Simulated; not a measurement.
# O3NiLa, a composed functional: a self-consistent calculation at fixed positions

Program: an electronic-structure code (development build), plane waves with its own PAW datasets. The cell is a known structure type with other elements put in, at an estimated volume. It was generated, and needn't be a real material.

## Input

Lengths are in Å, energies in eV and positions fractional. Keys for the starting density, mixing and convergence are left out.

```yaml
crystal:
  lattice:
    - [3.78707523, 0.0, 0.0]
    - [0.0, 3.78707523, 0.0]
    - [0.0, 0.0, 3.78707523]
  atoms:
    - { symbol: O, position: [0.5, 0.0, 0.0] }
    - { symbol: O, position: [0.0, 0.5, 0.0] }
    - { symbol: O, position: [0.0, 0.0, 0.5] }
    - { symbol: Ni, position: [0.0, 0.0, 0.0], spin: 2.0 }
    - { symbol: La, position: [0.5, 0.5, 0.5] }
kpoints:
  mp_grid: { grid: [5, 5, 5], shift: [0, 0, 0] }
magnetization:
  spin_polarized: true
scf:
  occupations: { method: fermi_dirac }
hamiltonian:
  pseudopotentials: { kind: paw }
  xc:
    exchange: pbe
    correlation: pbe
    exx: { coeff: 0.483, omega: 0.335 }
basis:
  ecutwfc: 420
```

## Result

- Free energy: -13800.8448 eV per cell, -2760.1690 eV per atom (its zero depends on the PAW datasets)
- Energy extrapolated to zero smearing: -13800.8305 eV per cell
- Valence electrons: 47
- k-points at the start of the run: 10
- Spin: collinear
- Total spin moment of the cell: about -1.0 μB

Electrons near each atom are the smooth valence density's integral over a sphere (radii in Å: O 0.95, Ni 1.38, La 1.40). The spheres may overlap, only waves up to 11 Å⁻¹ are summed, and the values aren't ionic charges. The spin moments are the program's own, from other spheres that don't overlap.

| Atom | Electrons | Spin moment, μB |
|---|---|---|
| O 1 | 5.78 | 0.14 |
| O 2 | 5.78 | 0.14 |
| O 3 | 5.78 | 0.14 |
| Ni 4 | 18.90 | -1.34 |
| La 5 | 8.03 | -0.01 |

Long-wave Fourier components of the smooth valence density, as its integral over the cell times exp(-iG·r), in electrons:

| h k l | d, Å | Re | Im |
|---|---|---|---|
| 0 0 1 | 3.787 | 14.3 | 0.00 |
| 0 1 0 | 3.787 | 14.3 | 0.00 |
| 1 0 0 | 3.787 | 14.3 | 0.00 |
| 0 1 1 | 2.678 | 11.6 | 0.00 |
| 0 1 -1 | 2.678 | 11.6 | 0.00 |
| 1 0 1 | 2.678 | 11.6 | 0.00 |
| 1 0 -1 | 2.678 | 11.6 | 0.00 |
| 1 1 0 | 2.678 | 11.6 | 0.00 |
| 1 -1 0 | 2.678 | 11.6 | 0.00 |
| 1 1 1 | 2.187 | -1.05 | 0.00 |
| 1 1 -1 | 2.187 | -1.05 | 0.00 |
| 1 -1 1 | 2.187 | -1.05 | 0.00 |
| 1 -1 -1 | 2.187 | -1.05 | 0.00 |
| 0 0 2 | 1.893 | 19.4 | 0.00 |

This state isn't known to be the ground state.
